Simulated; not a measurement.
# La4Pb2Zn10, a composed functional: a self-consistent calculation at fixed positions

Program: an electronic-structure code (development build), plane waves with its own PAW datasets. The cell is a slab in vacuum. It was generated, and needn't be a real material.

## Input

Lengths are in Å, energies in eV and positions fractional. Keys for the starting density, mixing and convergence are left out.

```yaml
crystal:
  lattice:
    - [8.470616, 0.0, 0.0]
    - [1.321535, -4.403697, 0.0]
    - [0.0, 0.0, 24.72448426]
  atoms:
    - { symbol: La, position: [0.406971, 0.820129, 0.34430505] }
    - { symbol: La, position: [0.557689, 0.302238, 0.5275833] }
    - { symbol: La, position: [0.003934, 0.044818, 0.43736264] }
    - { symbol: La, position: [0.956158, 0.130414, 0.61866169] }
    - { symbol: Pb, position: [0.098511, 0.472603, 0.34378877] }
    - { symbol: Pb, position: [0.860485, 0.611527, 0.52908732] }
    - { symbol: Zn, position: [0.614284, 0.215902, 0.39325984] }
    - { symbol: Zn, position: [0.348525, 0.879597, 0.57861293] }
    - { symbol: Zn, position: [0.343386, 0.880029, 0.47675167] }
    - { symbol: Zn, position: [0.580034, 0.311542, 0.65621123] }
    - { symbol: Zn, position: [0.290372, 0.388495, 0.42847603] }
    - { symbol: Zn, position: [0.663342, 0.767797, 0.61460989] }
    - { symbol: Zn, position: [0.648597, 0.709678, 0.4423693] }
    - { symbol: Zn, position: [0.281817, 0.464481, 0.62474723] }
    - { symbol: Zn, position: [0.783852, 0.579352, 0.35051088] }
    - { symbol: Zn, position: [0.179138, 0.469359, 0.53081398] }
kpoints:
  mp_grid: { grid: [3, 4, 1], shift: [0.0, 0.0, 0.0] }
magnetization:
  spin_polarized: false
scf:
  occupations: { method: fermi_dirac }
  lower_state_search: "off"
hamiltonian:
  pseudopotentials: { kind: paw }
  xc: { exchange: { pbe: 0.89, b88: 0.11 }, correlation: pbe }
efield:
  axis: 3
  dipole_correction: true
  amplitude: 0.137
basis:
  ecutwfc: 420
```

## Result

- Free energy: -82034.8206 eV per cell, -5127.1763 eV per atom (its zero depends on the PAW datasets)
- Energy extrapolated to zero smearing: -82034.6326 eV per cell
- Valence electrons: 192
- k-points at the start of the run: 7
- Spin: not polarised

Electrons near each atom are the smooth valence density's integral over a sphere (radii in Å: La 1.40, Pb 1.40, Zn 1.40). The spheres may overlap, only waves up to 11 Å⁻¹ are summed, and the values aren't ionic charges.

| Atom | Electrons |
|---|---|
| La 1 | 8.23 |
| La 2 | 8.30 |
| La 3 | 8.20 |
| La 4 | 8.17 |
| Pb 5 | 12.23 |
| Pb 6 | 12.34 |
| Zn 7 | 11.27 |
| Zn 8 | 11.31 |
| Zn 9 | 11.43 |
| Zn 10 | 11.13 |
| Zn 11 | 11.41 |
| Zn 12 | 11.30 |
| Zn 13 | 11.41 |
| Zn 14 | 11.24 |
| Zn 15 | 11.21 |
| Zn 16 | 11.32 |

Long-wave Fourier components of the smooth valence density, as its integral over the cell times exp(-iG·r), in electrons:

| h k l | d, Å | Re | Im |
|---|---|---|---|
| 0 0 1 | 24.724 | -152 | -7.00 |
| 0 0 2 | 12.362 | 62.0 | 5.27 |
| 0 0 3 | 8.242 | 17.3 | 3.01 |
| 1 0 0 | 8.113 | -21.4 | -5.32 |
| 1 0 1 | 7.709 | 16.4 | -1.42 |
| 1 0 -1 | 7.709 | 17.4 | 14.4 |
| 1 0 2 | 6.783 | -8.16 | -2.76 |
| 1 0 -2 | 6.783 | -3.97 | -15.8 |
| 0 0 4 | 6.181 | -43.8 | -7.45 |
| 1 0 3 | 5.782 | 1.06 | 15.7 |
| 1 0 -3 | 5.782 | -10.8 | 7.05 |
| 0 0 5 | 4.945 | 22.7 | 1.96 |
| 1 0 4 | 4.917 | 4.87 | -25.5 |
| 1 0 -4 | 4.917 | 16.7 | 5.68 |

This state isn't known to be the ground state.
